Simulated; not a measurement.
# NRb2Cl6, a composed functional: a self-consistent calculation at fixed positions

Program: an electronic-structure code (development build), plane waves with its own PAW datasets. The cell is a known structure type with other elements put in, at an estimated volume. It was generated, and needn't be a real material.

## Input

Lengths are in Å, energies in eV and positions fractional. Keys for the starting density, mixing and convergence are left out.

```yaml
crystal:
  lattice:
    - [0.0, 4.967828, 4.967828]
    - [4.967828, 0.0, 4.967828]
    - [4.967828, 4.967828, 0.0]
  atoms:
    - { symbol: "N", position: [0.0, 0.0, 0.0] }
    - { symbol: Rb, position: [0.25, 0.25, 0.25] }
    - { symbol: Rb, position: [0.75, 0.75, 0.75] }
    - { symbol: Cl, position: [0.755, 0.245, 0.245] }
    - { symbol: Cl, position: [0.245, 0.755, 0.245] }
    - { symbol: Cl, position: [0.245, 0.755, 0.755] }
    - { symbol: Cl, position: [0.755, 0.245, 0.755] }
    - { symbol: Cl, position: [0.245, 0.245, 0.755] }
    - { symbol: Cl, position: [0.755, 0.755, 0.245] }
kpoints:
  mp_grid: { grid: [2, 2, 2], shift: [0, 0, 0] }
magnetization:
  spin_polarized: false
scf:
  occupations: { method: gaussian, width: 0.087 }
hamiltonian:
  pseudopotentials: { kind: paw }
  xc:
    exchange: hjs_pbesol
    correlation: pbesol
    exx: { coeff: 0.244, omega: 0.197 }
basis:
  ecutwfc: 420
```

## Result

The hybrid ran on the mesh above. Its free energy and density were then corrected to a 3×3×3 mesh, by adding the change that a PBEsol run showed between the two meshes.

- Free energy: -13247.7222 eV per cell, -1471.9691 eV per atom (its zero depends on the PAW datasets)
- Valence electrons: 65
- k-points at the start of the run: 3
- Spin: not polarised

Electrons near each atom are the smooth valence density's integral over a sphere (radii in Å: N 1.02, Rb 1.40, Cl 1.28). The spheres may overlap, only waves up to 11 Å⁻¹ are summed, and the values aren't ionic charges.

| Atom | Electrons |
|---|---|
| N 1 | 3.98 |
| Rb 2 | 7.44 |
| Rb 3 | 7.44 |
| Cl 4 | 6.00 |
| Cl 5 | 6.00 |
| Cl 6 | 6.00 |
| Cl 7 | 6.00 |
| Cl 8 | 6.00 |
| Cl 9 | 6.00 |

Long-wave Fourier components of the smooth valence density, as its integral over the cell times exp(-iG·r), in electrons:

| h k l | d, Å | Re | Im |
|---|---|---|---|
| 1 1 1 | 5.736 | 5.42 | 0.00 |
| 0 0 1 | 5.736 | 5.42 | 0.00 |
| 0 1 0 | 5.736 | 5.42 | 0.00 |
| 1 0 0 | 5.736 | 5.42 | 0.00 |
| 0 1 1 | 4.968 | 1.96 | 0.00 |
| 1 0 1 | 4.968 | 1.96 | 0.00 |
| 1 1 0 | 4.968 | 1.96 | 0.00 |
| 1 1 2 | 3.513 | 4.81 | 0.00 |
| 1 2 1 | 3.513 | 4.81 | 0.00 |
| 1 -1 0 | 3.513 | 4.81 | 0.00 |
| 2 1 1 | 3.513 | 4.81 | 0.00 |
| 0 1 -1 | 3.513 | 4.81 | 0.00 |
| 1 0 -1 | 3.513 | 4.81 | 0.00 |
| 0 1 2 | 2.996 | 2.81 | 0.00 |

This state isn't known to be the ground state.
